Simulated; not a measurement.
# Rh3ZrB2, r2SCAN +U with spin-orbit coupling: a self-consistent calculation at fixed positions

Program: an electronic-structure code (development build), plane waves with its own PAW datasets. The cell is a known structure type with other elements put in, then strained and with its atoms displaced. It was generated, and needn't be a real material.

## Input

Lengths are in Å, energies in eV and positions fractional. Keys for the starting density, mixing and convergence are left out.

```yaml
crystal:
  lattice:
    - [2.615685, 4.554658, -0.003547]
    - [-2.646603, 4.572508, -0.00464]
    - [0.000603, -0.002607, 2.902992]
  atoms:
    - { symbol: Rh, position: [0.496597, 0.4932, 0.489997] }
    - { symbol: Rh, position: [0.502648, 0.000165, 0.510116] }
    - { symbol: Rh, position: [0.998659, 0.499337, 0.5012] }
    - { symbol: Zr, position: [0.989093, 0.004101, 0.019538] }
    - { symbol: B, position: [0.335493, 0.33178, 0.98042] }
    - { symbol: B, position: [0.668844, 0.668262, 0.013217] }
kpoints:
  mp_grid: { grid: [4, 4, 6], shift: [0.0, 0.5, 0.5] }
magnetization:
  noncollinear: true
  spin_orbit: true
scf:
  occupations: { method: fermi_dirac }
hamiltonian:
  pseudopotentials: { kind: paw_fr }
  xc: r2scan
  hubbard:
    projectors: all-electron-ortho-atomic
    sites: [{ species: Rh, l: d, u_eff: 2.67 }]
basis:
  ecutwfc: 500
```

## Result

- Free energy: -23726.2044 eV per cell, -3954.3674 eV per atom (its zero depends on the PAW datasets)
- Energy extrapolated to zero smearing: -23726.1672 eV per cell
- Valence electrons: 69
- k-points at the start of the run: 48
- Spin: spinor wavefunctions, with every site's spin moment under 0.01 μB

Electrons near each atom are the smooth valence density's integral over a sphere (radii in Å: Rh 1.40, Zr 1.40, B 1.15). The spheres may overlap, only waves up to 11 Å⁻¹ are summed, and the values aren't ionic charges.

| Atom | Electrons |
|---|---|
| Rh 1 | 17.09 |
| Rh 2 | 17.10 |
| Rh 3 | 17.10 |
| Zr 4 | 10.02 |
| B 5 | 3.45 |
| B 6 | 3.34 |

Eigenvalues of the Hubbard occupation matrices (spin and orbital together):

- Rh 1 4d: 0.77 0.77 0.78 0.78 0.79 0.79 0.88 0.88 0.92 0.92
- Rh 2 4d: 0.77 0.77 0.78 0.78 0.79 0.79 0.88 0.88 0.92 0.92
- Rh 3 4d: 0.77 0.77 0.78 0.78 0.79 0.79 0.88 0.88 0.92 0.92

Long-wave Fourier components of the smooth valence density, as its integral over the cell times exp(-iG·r), in electrons:

| h k l | d, Å | Re | Im |
|---|---|---|---|
| 0 1 0 | 4.572 | -7.31 | -0.89 |
| 1 1 0 | 4.564 | -7.42 | 1.36 |
| 1 0 0 | 4.545 | -7.36 | 0.67 |
| 0 0 1 | 2.903 | -23.3 | -0.54 |
| 1 2 0 | 2.642 | -2.41 | -0.64 |
| 1 -1 0 | 2.631 | -2.49 | 0.36 |
| 2 1 0 | 2.626 | -2.46 | -0.85 |
| 0 1 -1 | 2.452 | 12.1 | -0.19 |
| 1 1 -1 | 2.451 | 12.3 | 1.34 |
| 0 1 1 | 2.449 | 12.3 | 0.81 |
| 1 1 1 | 2.447 | 12.0 | -2.16 |
| 1 0 -1 | 2.447 | 11.9 | 0.78 |
| 1 0 1 | 2.446 | 12.3 | -0.22 |
| 0 2 0 | 2.286 | 27.5 | 0.54 |

This state isn't known to be the ground state.
